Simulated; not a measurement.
# Mn4As4, a composed functional: a self-consistent calculation at fixed positions

Program: an electronic-structure code (development build), plane waves with its own PAW datasets. The cell is a known structure type with other elements put in, at an estimated volume. It was generated, and needn't be a real material.

## Input

Lengths are in Å, energies in eV and positions fractional. Keys for the starting density, mixing and convergence are left out.

```yaml
crystal:
  lattice:
    - [6.131531, 0.0, 0.0]
    - [0.0, 5.451631, 0.0]
    - [0.0, 0.0, 3.288598]
  atoms:
    - { symbol: Mn, position: [0.2, 0.005, 0.25] }
    - { symbol: Mn, position: [0.8, 0.995, 0.75] }
    - { symbol: Mn, position: [0.7, 0.495, 0.75] }
    - { symbol: Mn, position: [0.3, 0.505, 0.25] }
    - { symbol: As, position: [0.57, 0.19, 0.25] }
    - { symbol: As, position: [0.43, 0.81, 0.75] }
    - { symbol: As, position: [0.07, 0.31, 0.75] }
    - { symbol: As, position: [0.93, 0.69, 0.25] }
kpoints:
  mp_grid: { grid: [2, 2, 4], shift: [0, 0, 0] }
magnetization:
  spin_polarized: false
scf:
  occupations: { method: fermi_dirac }
hamiltonian:
  pseudopotentials: { kind: paw }
  xc:
    exchange: pbe
    correlation: pbe
    exx: { coeff: 0.275, omega: 0.109 }
basis:
  ecutwfc: 420
```

## Result

The hybrid ran on the mesh above. Its free energy and density were then corrected to a 3×4×6 mesh, by adding the change that a PBE run showed between the two meshes.

- Free energy: -35015.6184 eV per cell, -4376.9523 eV per atom (its zero depends on the PAW datasets)
- Valence electrons: 120
- k-points at the start of the run: 12
- Spin: not polarised

Electrons near each atom are the smooth valence density's integral over a sphere (radii in Å: Mn 1.40, As 1.40). The spheres may overlap, only waves up to 11 Å⁻¹ are summed, and the values aren't ionic charges.

| Atom | Electrons |
|---|---|
| Mn 1 | 14.97 |
| Mn 2 | 14.97 |
| Mn 3 | 14.97 |
| Mn 4 | 14.97 |
| As 5 | 14.50 |
| As 6 | 14.50 |
| As 7 | 14.50 |
| As 8 | 14.50 |

Long-wave Fourier components of the smooth valence density, as its integral over the cell times exp(-iG·r), in electrons:

| h k l | d, Å | Re | Im |
|---|---|---|---|
| 1 1 0 | 4.074 | -0.75 | 0.00 |
| 1 -1 0 | 4.074 | -0.75 | 0.00 |
| 2 0 0 | 3.066 | -8.33 | 0.00 |
| 1 0 1 | 2.898 | -22.2 | 0.00 |
| 1 0 -1 | 2.898 | 22.2 | 0.00 |
| 0 2 0 | 2.726 | 11.6 | 0.00 |
| 2 1 0 | 2.672 | -27.1 | 0.00 |
| 2 -1 0 | 2.672 | 27.1 | 0.00 |
| 1 1 1 | 2.559 | 29.7 | 0.00 |
| 1 1 -1 | 2.559 | -29.7 | 0.00 |
| 1 -1 1 | 2.559 | -29.7 | 0.00 |
| 1 -1 -1 | 2.559 | 29.7 | 0.00 |
| 1 2 0 | 2.491 | 8.08 | 0.00 |
| 1 -2 0 | 2.491 | -8.08 | 0.00 |

This state isn't known to be the ground state.
